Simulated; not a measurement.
# PNCH6, PBE: a self-consistent calculation at fixed positions

Program: an electronic-structure code (development build), plane waves with its own PAW datasets. The system is an isolated atom, molecule or cluster in a periodic box.

## Input

Lengths are in Å, energies in eV and positions fractional. Keys for the starting density, mixing and convergence are left out.

```yaml
crystal:
  lattice:
    - [14.514875, 0.0, 0.0]
    - [0.0, 13.997212, 0.0]
    - [0.0, 0.0, 15.047941]
  atoms:
    - { symbol: P, position: [0.51444772, 0.495007711, 0.611933032] }
    - { symbol: "N", position: [0.543047715, 0.434878068, 0.51075165] }
    - { symbol: C, position: [0.466719985, 0.455930679, 0.446967067] }
    - { symbol: H, position: [0.500240143, 0.584160683, 0.577339662] }
    - { symbol: H, position: [0.422946459, 0.469594752, 0.613196846] }
    - { symbol: H, position: [0.598991313, 0.467411241, 0.488407382] }
    - { symbol: H, position: [0.46171073, 0.528416504, 0.435933051] }
    - { symbol: H, position: [0.479954852, 0.415839317, 0.386803154] }
    - { symbol: H, position: [0.401008687, 0.429394494, 0.475909893] }
kpoints:
  mp_grid: { grid: [1, 1, 1], shift: [0.0, 0.0, 0.0] }
magnetization:
  spin_polarized: false
scf:
  occupations: { method: fermi_dirac }
  lower_state_search: "off"
hamiltonian:
  pseudopotentials: { kind: paw }
  xc: pbe
total_charge: -1
basis:
  ecutwfc: 420
```

## Result

- Free energy: -1487.3054 eV per cell, -165.2562 eV per atom (its zero depends on the PAW datasets)
- Energy extrapolated to zero smearing: -1487.2219 eV per cell
- Valence electrons: 21
- k-points at the start of the run: 1
- Spin: not polarised

Electrons near each atom are the smooth valence density's integral over a sphere (radii in Å: P 1.39, N 1.02, C 1.06, H 0.66). The spheres may overlap, only waves up to 11 Å⁻¹ are summed, and the values aren't ionic charges.

| Atom | Electrons |
|---|---|
| P 1 | 5.34 |
| N 2 | 5.35 |
| C 3 | 4.71 |
| H 4 | 0.80 |
| H 5 | 0.79 |
| H 6 | 1.02 |
| H 7 | 0.96 |
| H 8 | 0.89 |
| H 9 | 0.86 |

Long-wave Fourier components of the smooth valence density, as its integral over the cell times exp(-iG·r), in electrons:

| h k l | d, Å | Re | Im |
|---|---|---|---|
| 0 0 1 | 15.048 | -17.6 | 2.00 |
| 1 0 0 | 14.515 | -18.8 | 0.19 |
| 0 1 0 | 13.997 | -18.6 | -3.83 |
| 1 0 1 | 10.447 | 15.8 | -2.22 |
| 1 0 -1 | 10.447 | 16.9 | 1.69 |
| 0 1 1 | 10.249 | 15.6 | 1.57 |
| 0 1 -1 | 10.249 | 16.6 | 5.61 |
| 1 1 0 | 10.076 | 17.4 | 3.39 |
| 1 -1 0 | 10.076 | 17.2 | -3.73 |
| 1 1 1 | 8.372 | -14.1 | -1.08 |
| 1 1 -1 | 8.372 | -16.2 | -5.12 |
| 1 -1 1 | 8.372 | -14.8 | 5.30 |
| 1 -1 -1 | 8.372 | -14.9 | 1.73 |
| 0 0 2 | 7.524 | 11.4 | -2.31 |

This state isn't known to be the ground state.
